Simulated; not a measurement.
# DyPr, r2SCAN: a self-consistent calculation at fixed positions

Program: an electronic-structure code (development build), plane waves with its own PAW datasets. The cell is a known structure type with other elements put in, at an estimated volume. It was generated, and needn't be a real material.

## Input

Lengths are in Å, energies in eV and positions fractional. Keys for the starting density, mixing and convergence are left out.

```yaml
crystal:
  lattice:
    - [0.0, 3.065029, 3.065029]
    - [3.065029, 0.0, 3.065029]
    - [3.065029, 3.065029, 0.0]
  atoms:
    - { symbol: Dy, position: [0.5, 0.5, 0.5] }
    - { symbol: Pr, position: [0.0, 0.0, 0.0] }
kpoints:
  mp_grid: { grid: [5, 5, 5], shift: [0.0, 0.0, 0.0] }
magnetization:
  spin_polarized: false
scf:
  occupations: { method: fermi_dirac }
  lower_state_search: "off"
hamiltonian:
  pseudopotentials: { kind: paw }
  xc: r2scan
basis:
  ecutwfc: 500
```

## Result

- Free energy: -17559.2995 eV per cell, -8779.6498 eV per atom (its zero depends on the PAW datasets)
- Energy extrapolated to zero smearing: -17559.0045 eV per cell
- Valence electrons: 33
- k-points at the start of the run: 10
- Spin: not polarised

Electrons near each atom are the smooth valence density's integral over a sphere (radii in Å: Dy 1.40, Pr 1.40). The spheres may overlap, only waves up to 11 Å⁻¹ are summed, and the values aren't ionic charges.

| Atom | Electrons |
|---|---|
| Dy 1 | 18.11 |
| Pr 2 | 10.61 |

Long-wave Fourier components of the smooth valence density, as its integral over the cell times exp(-iG·r), in electrons:

| h k l | d, Å | Re | Im |
|---|---|---|---|
| 0 0 1 | 3.539 | -7.19 | 0.00 |
| 0 1 0 | 3.539 | -7.19 | 0.00 |
| 1 0 0 | 3.539 | -7.19 | 0.00 |
| 1 1 1 | 3.539 | -7.19 | 0.00 |
| 0 1 1 | 3.065 | 18.4 | 0.00 |
| 1 0 1 | 3.065 | 18.4 | 0.00 |
| 1 1 0 | 3.065 | 18.4 | 0.00 |
| 0 1 -1 | 2.167 | 12.6 | 0.00 |
| 1 0 -1 | 2.167 | 12.6 | 0.00 |
| 1 1 2 | 2.167 | 12.6 | 0.00 |
| 1 2 1 | 2.167 | 12.6 | 0.00 |
| 1 -1 0 | 2.167 | 12.6 | 0.00 |
| 2 1 1 | 2.167 | 12.6 | 0.00 |
| 0 1 2 | 1.848 | -5.99 | 0.00 |

A later search on this cell and these settings reached a state 227 meV per atom lower, so the state above isn't the ground state.
